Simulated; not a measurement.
# Li2AgIn, LDA with spin-orbit coupling: a self-consistent calculation at fixed positions

Program: an electronic-structure code (development build), plane waves with its own PAW datasets. The cell is strained, with displaced atoms. It was generated, and needn't be a real material.

## Input

Lengths are in Å, energies in eV and positions fractional. Keys for the starting density, mixing and convergence are left out.

```yaml
crystal:
  lattice:
    - [0.015145, 3.389505, 3.214734]
    - [3.256098, 0.015252, 3.214627]
    - [3.226355, 3.359655, 0.044995]
  atoms:
    - { symbol: Li, position: [0.239179, 0.261064, 0.241723] }
    - { symbol: Ag, position: [0.753732, 0.731891, 0.759882] }
    - { symbol: In, position: [0.015061, 0.009056, 0.984545] }
    - { symbol: Li, position: [0.48706, 0.498917, 0.50785] }
kpoints:
  mp_grid: { grid: [5, 5, 5], shift: [0.0, 0.0, 0.0] }
magnetization:
  noncollinear: true
  spin_orbit: true
scf:
  occupations: { method: fermi_dirac }
hamiltonian:
  pseudopotentials: { kind: paw_fr }
  xc: lda
basis:
  ecutwfc: 420
```

## Result

- Free energy: -13324.0494 eV per cell, -3331.0123 eV per atom (its zero depends on the PAW datasets)
- Energy extrapolated to zero smearing: -13324.0277 eV per cell
- Valence electrons: 38
- k-points at the start of the run: 63
- Spin: spinor wavefunctions, with every site's spin moment under 0.01 μB

Electrons near each atom are the smooth valence density's integral over a sphere (radii in Å: Li 1.40, Ag 1.40, In 1.40). The spheres may overlap, only waves up to 11 Å⁻¹ are summed, and the values aren't ionic charges.

| Atom | Electrons |
|---|---|
| Li 1 | 2.71 |
| Ag 2 | 18.13 |
| In 3 | 11.56 |
| Li 4 | 2.69 |

Long-wave Fourier components of the smooth valence density, as the integral over the cell of the density times exp(-iG·r), in electrons:

| h k l | d, Å | Re | Im |
|---|---|---|---|
| 1 1 1 | 3.796 | 7.23 | -13.0 |
| 0 1 0 | 3.773 | 5.08 | 11.8 |
| 1 0 0 | 3.771 | 7.36 | 11.4 |
| 0 0 1 | 3.726 | 7.81 | 13.3 |
| 1 0 1 | 3.367 | -5.25 | 1.01 |
| 0 1 1 | 3.233 | -5.22 | -0.41 |
| 1 1 0 | 3.192 | -5.24 | -2.22 |
| 1 -1 0 | 2.337 | 18.9 | -1.25 |
| 2 1 1 | 2.332 | 18.9 | -0.43 |
| 1 1 2 | 2.327 | 18.9 | 0.06 |
| 0 1 -1 | 2.300 | 18.5 | 0.75 |
| 1 2 1 | 2.288 | 18.5 | 0.80 |
| 1 0 -1 | 2.256 | 18.2 | -0.46 |
| 2 1 2 | 2.020 | 4.01 | 6.55 |

This state isn't known to be the ground state.
